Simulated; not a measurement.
# Cd2H2As8, r2SCAN: a self-consistent calculation at fixed positions

Program: an electronic-structure code (development build), plane waves with its own PAW datasets. The cell is a known structure type with other elements put in, then strained and with its atoms displaced. It was generated, and needn't be a real material.

## Input

Lengths are in Å, energies in eV and positions fractional. Keys for the starting density, mixing and convergence are left out.

```yaml
crystal:
  lattice:
    - [5.746274, -0.105412, -0.029146]
    - [-0.122725, 6.594176, 0.008789]
    - [-0.180979, 0.010388, 5.847611]
  atoms:
    - { symbol: Cd, position: [0.500558, 0.703214, 0.233522] }
    - { symbol: Cd, position: [0.522983, 0.317933, 0.747532] }
    - { symbol: H, position: [0.990507, 0.16963, 0.261073] }
    - { symbol: H, position: [0.975223, 0.832329, 0.75988] }
    - { symbol: As, position: [0.20712, 0.098394, 0.946039] }
    - { symbol: As, position: [0.792015, 0.104405, 0.553785] }
    - { symbol: As, position: [0.784059, 0.913011, 0.035415] }
    - { symbol: As, position: [0.202469, 0.908434, 0.444597] }
    - { symbol: As, position: [0.239105, 0.376055, 0.390981] }
    - { symbol: As, position: [0.734578, 0.395019, 0.113251] }
    - { symbol: As, position: [0.753241, 0.645313, 0.617213] }
    - { symbol: As, position: [0.245234, 0.647419, 0.874253] }
kpoints:
  mp_grid: { grid: [3, 3, 3], shift: [0.0, 0.5, 0.0] }
magnetization:
  spin_polarized: false
scf:
  occupations: { method: fermi_dirac }
  lower_state_search: "off"
hamiltonian:
  pseudopotentials: { kind: paw }
  xc: r2scan
basis:
  ecutwfc: 500
```

## Result

- Free energy: -55474.3193 eV per cell, -4622.8599 eV per atom (its zero depends on the PAW datasets)
- Energy extrapolated to zero smearing: -55474.2052 eV per cell
- Valence electrons: 162
- k-points at the start of the run: 14
- Spin: not polarised

Electrons near each atom are the smooth valence density's integral over a sphere (radii in Å: Cd 1.40, H 0.66, As 1.40). The spheres may overlap, only waves up to 11 Å⁻¹ are summed, and the values aren't ionic charges.

| Atom | Electrons |
|---|---|
| Cd 1 | 19.11 |
| Cd 2 | 19.11 |
| H 3 | 0.53 |
| H 4 | 0.57 |
| As 5 | 13.78 |
| As 6 | 13.85 |
| As 7 | 13.89 |
| As 8 | 13.77 |
| As 9 | 13.79 |
| As 10 | 13.89 |
| As 11 | 13.87 |
| As 12 | 13.81 |

Long-wave Fourier components of the smooth valence density, as its integral over the cell times exp(-iG·r), in electrons:

| h k l | d, Å | Re | Im |
|---|---|---|---|
| 0 1 0 | 6.591 | -3.98 | 2.86 |
| 0 0 1 | 5.847 | 1.30 | 2.70 |
| 1 0 0 | 5.740 | -19.4 | 3.07 |
| 1 -1 0 | 4.410 | 20.9 | -0.99 |
| 0 1 1 | 4.379 | 14.0 | 3.15 |
| 0 1 -1 | 4.369 | -13.6 | 2.64 |
| 1 1 0 | 4.252 | 23.7 | -2.60 |
| 1 0 -1 | 4.171 | -0.70 | 0.29 |
| 1 0 1 | 4.024 | -6.44 | 2.37 |
| 1 -1 -1 | 3.571 | -26.0 | -0.14 |
| 1 1 -1 | 3.480 | 29.3 | -6.50 |
| 1 -1 1 | 3.472 | 25.4 | -1.36 |
| 1 1 1 | 3.398 | -25.3 | 0.80 |
| 0 2 0 | 3.295 | -9.40 | 2.12 |

This state isn't known to be the ground state.
